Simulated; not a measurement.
# Ca2Mo2O8, r2SCAN: a self-consistent calculation at fixed positions

Program: an electronic-structure code (development build), plane waves with its own PAW datasets. The cell is strained, with displaced atoms. It was generated, and needn't be a real material.

## Input

Lengths are in Å, energies in eV and positions fractional. Keys for the starting density, mixing and convergence are left out.

```yaml
crystal:
  lattice:
    - [-2.49809599, 5.37193191, 2.65923663]
    - [2.36893474, -5.26142731, 2.3802616]
    - [2.74501226, 5.37686112, -2.42214004]
  atoms:
    - { symbol: Ca, position: [0.61327383, 0.25624046, 0.86585272] }
    - { symbol: Ca, position: [0.38948842, 0.74197287, 0.13252177] }
    - { symbol: Mo, position: [0.10353318, 0.24557857, 0.37337519] }
    - { symbol: Mo, position: [0.8698457, 0.75024433, 0.62628918] }
    - { symbol: O, position: [0.17629917, 0.11578662, 0.86818431] }
    - { symbol: O, position: [0.75616704, 0.38308959, 0.55391806] }
    - { symbol: O, position: [0.82697523, 0.88137536, 0.13103852] }
    - { symbol: O, position: [0.23827529, 0.60897235, 0.44579899] }
    - { symbol: O, position: [0.04742319, 0.33302178, 0.72657256] }
    - { symbol: O, position: [0.37388576, 0.16663249, 0.21838952] }
    - { symbol: O, position: [0.95017335, 0.66794633, 0.28057616] }
    - { symbol: O, position: [0.60427077, 0.82550862, 0.78055221] }
kpoints:
  mp_grid: { grid: [4, 5, 4], shift: [0.5, 0.0, 0.5] }
magnetization:
  spin_polarized: false
scf:
  occupations: { method: fermi_dirac, width: 0.0942 }
  lower_state_search: "off"
hamiltonian:
  pseudopotentials: { kind: paw }
  xc: r2scan
basis:
  ecutwfc: 500
```

## Result

- Free energy: -18133.2476 eV per cell, -1511.1040 eV per atom (its zero depends on the PAW datasets)
- Energy extrapolated to zero smearing: -18133.2476 eV per cell
- Valence electrons: 96
- k-points at the start of the run: 40
- Spin: not polarised

Electrons near each atom are the smooth valence density's integral over a sphere (radii in Å: Ca 1.40, Mo 1.40, O 0.95). The spheres may overlap, only waves up to 11 Å⁻¹ are summed, and the values aren't ionic charges.

| Atom | Electrons |
|---|---|
| Ca 1 | 8.63 |
| Ca 2 | 8.60 |
| Mo 3 | 15.72 |
| Mo 4 | 15.00 |
| O 5 | 5.95 |
| O 6 | 6.12 |
| O 7 | 6.12 |
| O 8 | 6.27 |
| O 9 | 5.73 |
| O 10 | 5.73 |
| O 11 | 5.73 |
| O 12 | 5.76 |

Long-wave Fourier components of the smooth valence density, as its integral over the cell times exp(-iG·r), in electrons:

| h k l | d, Å | Re | Im |
|---|---|---|---|
| 1 -1 1 | 5.366 | 2.83 | -0.57 |
| 0 0 1 | 4.698 | -6.97 | 0.11 |
| 1 0 0 | 4.639 | 11.7 | 0.80 |
| 1 -1 0 | 4.530 | 7.55 | 1.01 |
| 0 1 -1 | 4.481 | 10.3 | 0.37 |
| 1 0 -1 | 3.650 | -1.36 | 0.20 |
| 0 1 0 | 3.524 | -0.63 | -0.07 |
| 1 0 1 | 3.035 | -27.1 | -1.89 |
| 0 1 -2 | 3.019 | -28.6 | 0.12 |
| 2 -1 0 | 3.017 | 26.5 | 1.26 |
| 1 -1 2 | 2.997 | -8.43 | -1.26 |
| 2 -1 1 | 2.980 | -5.36 | -1.34 |
| 2 -2 1 | 2.868 | 7.00 | 0.98 |
| 1 -2 1 | 2.863 | 25.8 | 0.78 |

This state isn't known to be the ground state.
